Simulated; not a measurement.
# F8Na2Au2S, a composed functional: a self-consistent calculation at fixed positions

Program: an electronic-structure code (development build), plane waves with its own PAW datasets. The cell is a crystal's, with a point defect. It was generated, and needn't be a real material.

## Input

Lengths are in Å, energies in eV and positions fractional. Keys for the starting density, mixing and convergence are left out.

```yaml
crystal:
  lattice:
    - [0.000412, 5.680889, -0.000351]
    - [5.681385, 0.000412, 1.2e-05]
    - [2.840887, 2.840977, -5.283754]
  atoms:
    - { symbol: F, position: [0.811427, 0.317733, 0.732984] }
    - { symbol: F, position: [0.304248, 0.452445, 0.73349] }
    - { symbol: F, position: [0.462468, 0.954231, 0.724038] }
    - { symbol: F, position: [0.965598, 0.814327, 0.747615] }
    - { symbol: F, position: [0.684366, 0.530209, 0.2903] }
    - { symbol: F, position: [0.177397, 0.69248, 0.258477] }
    - { symbol: F, position: [0.035776, 0.182373, 0.272377] }
    - { symbol: F, position: [0.547245, 0.055483, 0.257383] }
    - { symbol: Na, position: [0.241968, 0.244015, 0.498094] }
    - { symbol: Na, position: [0.768744, 0.761869, 0.497356] }
    - { symbol: Au, position: [0.489449, 0.001762, 0.990595] }
    - { symbol: Au, position: [0.994723, 0.481146, 0.000754] }
    - { symbol: S, position: [0.019281, 0.084876, 0.990218] }
kpoints:
  mp_grid: { grid: [4, 4, 4], shift: [0.0, 0.0, 0.5] }
magnetization:
  spin_polarized: false
scf:
  occupations: { method: fermi_dirac }
  lower_state_search: "off"
hamiltonian:
  pseudopotentials: { kind: paw }
  xc: { exchange: r2scan, correlation: pbe }
basis:
  ecutwfc: 500
```

## Result

- Free energy: -36677.4002 eV per cell, -2821.3385 eV per atom (its zero depends on the PAW datasets)
- Energy extrapolated to zero smearing: -36677.2263 eV per cell
- Valence electrons: 118
- k-points at the start of the run: 32
- Spin: not polarised

Electrons near each atom are the smooth valence density's integral over a sphere (radii in Å: F 0.96, Na 1.40, Au 1.40, S 1.32). The spheres may overlap, only waves up to 11 Å⁻¹ are summed, and the values aren't ionic charges.

| Atom | Electrons |
|---|---|
| F 1 | 6.71 |
| F 2 | 6.73 |
| F 3 | 6.73 |
| F 4 | 6.73 |
| F 5 | 6.68 |
| F 6 | 6.72 |
| F 7 | 6.75 |
| F 8 | 6.69 |
| Na 9 | 8.34 |
| Na 10 | 8.34 |
| Au 11 | 17.88 |
| Au 12 | 18.10 |
| S 13 | 5.22 |

Long-wave Fourier components of the smooth valence density, as its integral over the cell times exp(-iG·r), in electrons:

| h k l | d, Å | Re | Im |
|---|---|---|---|
| 0 0 1 | 5.284 | 14.4 | 0.96 |
| 0 1 0 | 5.004 | 4.80 | -5.07 |
| 0 1 1 | 5.004 | 3.29 | -2.60 |
| 1 0 1 | 5.004 | 4.56 | -2.54 |
| 1 0 0 | 5.003 | 6.29 | -0.66 |
| 1 1 1 | 4.018 | -18.6 | -5.56 |
| 1 -1 0 | 4.017 | -20.0 | 0.20 |
| 1 1 2 | 3.198 | -34.1 | -5.09 |
| 1 1 0 | 3.198 | -33.4 | -2.87 |
| 1 -1 1 | 3.198 | -35.8 | 1.13 |
| 1 -1 -1 | 3.198 | -34.1 | 2.11 |
| 1 0 2 | 2.994 | 0.68 | 0.00 |
| 0 1 -1 | 2.994 | 2.83 | -2.76 |
| 0 1 2 | 2.994 | 2.22 | -2.43 |

This state isn't known to be the ground state.
